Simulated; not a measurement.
# Mo2N2, PBE +U: a self-consistent calculation at fixed positions

Program: an electronic-structure code (development build), plane waves with its own PAW datasets. The cell is a known structure type with other elements put in, at an estimated volume. It was generated, and needn't be a real material.

## Input

Lengths are in Å, energies in eV and positions fractional. Keys for the starting density, mixing and convergence are left out.

```yaml
crystal:
  lattice:
    - [2.29632747, 2.29632747, 0.0]
    - [-2.29632747, 2.29632747, 0.0]
    - [0.0, 0.0, 4.59265494]
  atoms:
    - { symbol: Mo, position: [0.0, 0.0, 0.0], spin: -0.83 }
    - { symbol: Mo, position: [0.5, 0.5, 0.5], spin: -0.83 }
    - { symbol: "N", position: [0.5, 0.0, 0.25] }
    - { symbol: "N", position: [0.0, 0.5, 0.75] }
kpoints:
  mp_grid: { grid: [6, 6, 4], shift: [0.5, 0.5, 0.0] }
magnetization:
  spin_polarized: true
scf:
  occupations: { method: fermi_dirac }
hamiltonian:
  pseudopotentials: { kind: paw }
  xc: pbe
  hubbard:
    projectors: all-electron-ortho-atomic
    sites: [{ species: Mo, l: d, u_eff: 3.69 }]
basis:
  ecutwfc: 420
```

## Result

- Free energy: -10672.4094 eV per cell, -2668.1024 eV per atom (its zero depends on the PAW datasets)
- Valence electrons: 38
- Spin: collinear
- Total spin moment of the cell: about -3.6 μB

Electrons near each atom are the smooth valence density's integral over a sphere (radii in Å: Mo 1.40, N 1.02). The spheres may overlap, only waves up to 11 Å⁻¹ are summed, and the values aren't ionic charges. The spin moments are the program's own, from other spheres that don't overlap.

| Atom | Electrons | Spin moment, μB |
|---|---|---|
| Mo 1 | 13.27 | -1.04 |
| Mo 2 | 13.27 | -1.04 |
| N 3 | 5.22 | 0.06 |
| N 4 | 5.22 | 0.06 |

Long-wave Fourier components of the smooth valence density, as the integral over the cell of the density times exp(-iG·r), in electrons:

| h k l | d, Å | Re | Im |
|---|---|---|---|
| 0 1 1 | 2.652 | 13.4 | -6.15 |
| 0 1 -1 | 2.652 | 13.4 | 6.15 |
| 1 0 1 | 2.652 | 13.4 | 6.15 |
| 1 0 -1 | 2.652 | 13.4 | -6.15 |
| 0 0 2 | 2.296 | 5.89 | 0.00 |
| 1 1 0 | 2.296 | 5.89 | 0.00 |
| 1 -1 0 | 2.296 | 5.89 | 0.00 |
| 0 2 0 | 1.624 | 8.24 | 0.00 |
| 1 1 2 | 1.624 | 8.24 | 0.00 |
| 1 1 -2 | 1.624 | 8.24 | 0.00 |
| 1 -1 2 | 1.624 | 8.24 | 0.00 |
| 1 -1 -2 | 1.624 | 8.24 | 0.00 |
| 2 0 0 | 1.624 | 8.24 | 0.00 |
| 1 2 1 | 1.385 | 3.38 | 1.56 |

This state isn't known to be the ground state.
